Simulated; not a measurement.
# Sr2Ce2Ni2F2, revPBE: a self-consistent calculation at fixed positions

Program: an electronic-structure code (development build), plane waves with its own PAW datasets. The cell is a known structure type with other elements put in, at an estimated volume. It was generated, and needn't be a real material.

## Input

Lengths are in Å, energies in eV and positions fractional. Keys for the starting density, mixing and convergence are left out.

```yaml
crystal:
  lattice:
    - [4.069918, 0.0, 0.0]
    - [0.0, 4.069918, 0.0]
    - [0.0, 0.0, 8.908347]
  atoms:
    - { symbol: Sr, position: [0.25, 0.25, 0.1677] }
    - { symbol: Sr, position: [0.75, 0.75, 0.8323] }
    - { symbol: Ce, position: [0.25, 0.25, 0.6648] }
    - { symbol: Ce, position: [0.75, 0.75, 0.3352] }
    - { symbol: Ni, position: [0.25, 0.75, 0.0] }
    - { symbol: Ni, position: [0.75, 0.25, 0.0] }
    - { symbol: F, position: [0.25, 0.75, 0.5] }
    - { symbol: F, position: [0.75, 0.25, 0.5] }
kpoints:
  mp_grid: { grid: [5, 5, 2], shift: [0.0, 0.0, 0.5] }
magnetization:
  spin_polarized: false
scf:
  occupations: { method: fermi_dirac, width: 0.0825 }
  lower_state_search: "off"
hamiltonian:
  pseudopotentials: { kind: paw }
  xc: revpbe
basis:
  ecutwfc: 420
```

## Result

- Free energy: -33567.0677 eV per cell, -4195.8835 eV per atom (its zero depends on the PAW datasets)
- Energy extrapolated to zero smearing: -33566.8284 eV per cell
- Valence electrons: 94
- k-points at the start of the run: 6
- Spin: not polarised

Electrons near each atom are the smooth valence density's integral over a sphere (radii in Å: Sr 1.40, Ce 1.40, Ni 1.38, F 0.96). The spheres may overlap, only waves up to 11 Å⁻¹ are summed, and the values aren't ionic charges.

| Atom | Electrons |
|---|---|
| Sr 1 | 8.59 |
| Sr 2 | 8.59 |
| Ce 3 | 9.44 |
| Ce 4 | 9.44 |
| Ni 5 | 17.66 |
| Ni 6 | 17.66 |
| F 7 | 6.73 |
| F 8 | 6.73 |

Long-wave Fourier components of the smooth valence density, as its integral over the cell times exp(-iG·r), in electrons:

| h k l | d, Å | Re | Im |
|---|---|---|---|
| 0 0 1 | 8.908 | 19.5 | 0.00 |
| 0 0 2 | 4.454 | 29.7 | 0.00 |
| 0 1 1 | 3.702 | 0.64 | 0.00 |
| 0 1 -1 | 3.702 | -0.64 | 0.00 |
| 1 0 1 | 3.702 | 0.64 | 0.00 |
| 1 0 -1 | 3.702 | -0.64 | 0.00 |
| 0 1 2 | 3.005 | -16.1 | 0.00 |
| 0 1 -2 | 3.005 | 16.1 | 0.00 |
| 1 0 2 | 3.005 | -16.1 | 0.00 |
| 1 0 -2 | 3.005 | 16.1 | 0.00 |
| 0 0 3 | 2.969 | 16.1 | 0.00 |
| 1 1 0 | 2.878 | 20.1 | 0.00 |
| 1 -1 0 | 2.878 | -20.1 | 0.00 |
| 1 1 1 | 2.739 | 15.6 | 0.00 |

This state isn't known to be the ground state.
